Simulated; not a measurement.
# In4Ba, r2SCAN: a self-consistent calculation at fixed positions

Program: an electronic-structure code (development build), plane waves with its own PAW datasets. The cell is a known structure type with other elements put in, at an estimated volume. It was generated, and needn't be a real material.

## Input

Lengths are in Å, energies in eV and positions fractional. Keys for the starting density, mixing and convergence are left out.

```yaml
crystal:
  lattice:
    - [0.0, 4.909714, 0.0]
    - [4.909714, 0.0, 0.0]
    - [2.454857, 2.454857, -5.819519]
  atoms:
    - { symbol: In, position: [0.75, 0.25, 0.5] }
    - { symbol: In, position: [0.25, 0.75, 0.5] }
    - { symbol: In, position: [0.377, 0.377, 0.246] }
    - { symbol: In, position: [0.623, 0.623, 0.754] }
    - { symbol: Ba, position: [0.0, 0.0, 0.0] }
kpoints:
  mp_grid: { grid: [4, 4, 3], shift: [0.5, 0.5, 0.5] }
magnetization:
  spin_polarized: false
scf:
  occupations: { method: gaussian, width: 0.0217 }
  lower_state_search: "off"
hamiltonian:
  pseudopotentials: { kind: paw }
  xc: r2scan
basis:
  ecutwfc: 500
```

## Result

- Free energy: -28414.1274 eV per cell, -5682.8255 eV per atom (its zero depends on the PAW datasets)
- Energy extrapolated to zero smearing: -28414.1274 eV per cell
- Valence electrons: 62
- k-points at the start of the run: 16
- Spin: not polarised

Electrons near each atom are the smooth valence density's integral over a sphere (radii in Å: In 1.40, Ba 1.40). The spheres may overlap, only waves up to 11 Å⁻¹ are summed, and the values aren't ionic charges.

| Atom | Electrons |
|---|---|
| In 1 | 11.55 |
| In 2 | 11.55 |
| In 3 | 11.59 |
| In 4 | 11.59 |
| Ba 5 | 7.35 |

Long-wave Fourier components of the smooth valence density, as its integral over the cell times exp(-iG·r), in electrons:

| h k l | d, Å | Re | Im |
|---|---|---|---|
| 0 0 1 | 5.819 | -14.3 | 0.00 |
| 0 1 0 | 4.524 | -8.49 | 0.00 |
| 0 1 1 | 4.524 | -8.50 | 0.00 |
| 1 0 0 | 4.524 | -8.49 | 0.00 |
| 1 0 1 | 4.524 | -8.50 | 0.00 |
| 1 1 1 | 3.472 | 4.18 | 0.00 |
| 1 -1 0 | 3.472 | 4.15 | 0.00 |
| 0 1 -1 | 3.044 | 13.9 | 0.00 |
| 1 0 -1 | 3.044 | 13.9 | 0.00 |
| 0 1 2 | 3.044 | 13.9 | 0.00 |
| 1 0 2 | 3.044 | 13.9 | 0.00 |
| 1 1 0 | 2.982 | 18.8 | 0.00 |
| 1 1 2 | 2.982 | 18.8 | 0.00 |
| 1 -1 1 | 2.982 | 18.8 | 0.00 |

This state isn't known to be the ground state.
